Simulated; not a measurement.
# ReAg2Cl6, r2SCAN: a self-consistent calculation at fixed positions

Program: an electronic-structure code (development build), plane waves with its own PAW datasets. The cell is strained, with displaced atoms. It was generated, and needn't be a real material.

## Input

Lengths are in Å, energies in eV and positions fractional. Keys for the starting density, mixing and convergence are left out.

```yaml
crystal:
  lattice:
    - [6.448043, -0.025531, 0.009545]
    - [-3.246132, 5.574304, -0.03431]
    - [-3.223294, 1.837674, 5.458729]
  atoms:
    - { symbol: Re, position: [0.4818, 0.486379, 0.493733] }
    - { symbol: Ag, position: [0.771591, 0.251955, 0.298422] }
    - { symbol: Ag, position: [0.224858, 0.765026, 0.677708] }
    - { symbol: Cl, position: [0.364423, 0.279903, 0.279088] }
    - { symbol: Cl, position: [0.717625, 0.837218, 0.252324] }
    - { symbol: Cl, position: [0.139598, 0.621353, 0.25355] }
    - { symbol: Cl, position: [0.612849, 0.729227, 0.742049] }
    - { symbol: Cl, position: [0.278432, 0.14485, 0.74112] }
    - { symbol: Cl, position: [0.860064, 0.366424, 0.746478] }
kpoints:
  mp_grid: { grid: [4, 4, 4], shift: [0.0, 0.0, 0.0] }
magnetization:
  spin_polarized: false
scf:
  occupations: { method: cold, width: 0.083 }
  lower_state_search: "off"
hamiltonian:
  pseudopotentials: { kind: paw }
  xc: r2scan
basis:
  ecutwfc: 500
```

## Result

- Free energy: -32594.4877 eV per cell, -3621.6097 eV per atom (its zero depends on the PAW datasets)
- Energy extrapolated to zero smearing: -32594.4850 eV per cell
- Valence electrons: 95
- k-points at the start of the run: 36
- Spin: not polarised

Electrons near each atom are the smooth valence density's integral over a sphere (radii in Å: Re 1.40, Ag 1.40, Cl 1.28). The spheres may overlap, only waves up to 11 Å⁻¹ are summed, and the values aren't ionic charges.

| Atom | Electrons |
|---|---|
| Re 1 | 14.17 |
| Ag 2 | 17.92 |
| Ag 3 | 18.00 |
| Cl 4 | 6.57 |
| Cl 5 | 6.29 |
| Cl 6 | 6.35 |
| Cl 7 | 6.31 |
| Cl 8 | 6.38 |
| Cl 9 | 6.26 |

Long-wave Fourier components of the smooth valence density, as its integral over the cell times exp(-iG·r), in electrons:

| h k l | d, Å | Re | Im |
|---|---|---|---|
| 0 0 1 | 5.473 | -26.3 | -1.23 |
| 1 -1 -1 | 5.285 | -9.17 | 1.54 |
| 0 1 0 | 5.284 | -13.8 | -0.92 |
| 1 0 0 | 5.261 | -9.92 | -1.81 |
| 1 -1 0 | 4.642 | -14.4 | -0.70 |
| 1 0 -1 | 4.609 | -13.6 | 4.03 |
| 0 1 1 | 4.582 | -12.4 | 2.64 |
| 0 1 -1 | 3.319 | 29.1 | -2.90 |
| 1 -1 -2 | 3.298 | 27.2 | -3.99 |
| 1 0 1 | 3.298 | 28.7 | 3.63 |
| 1 -2 -1 | 3.225 | 23.8 | -0.88 |
| 2 -1 -1 | 3.224 | 27.0 | 1.85 |
| 1 1 0 | 3.203 | 24.3 | -0.02 |
| 1 -1 1 | 2.842 | 5.95 | 1.00 |

This state isn't known to be the ground state.
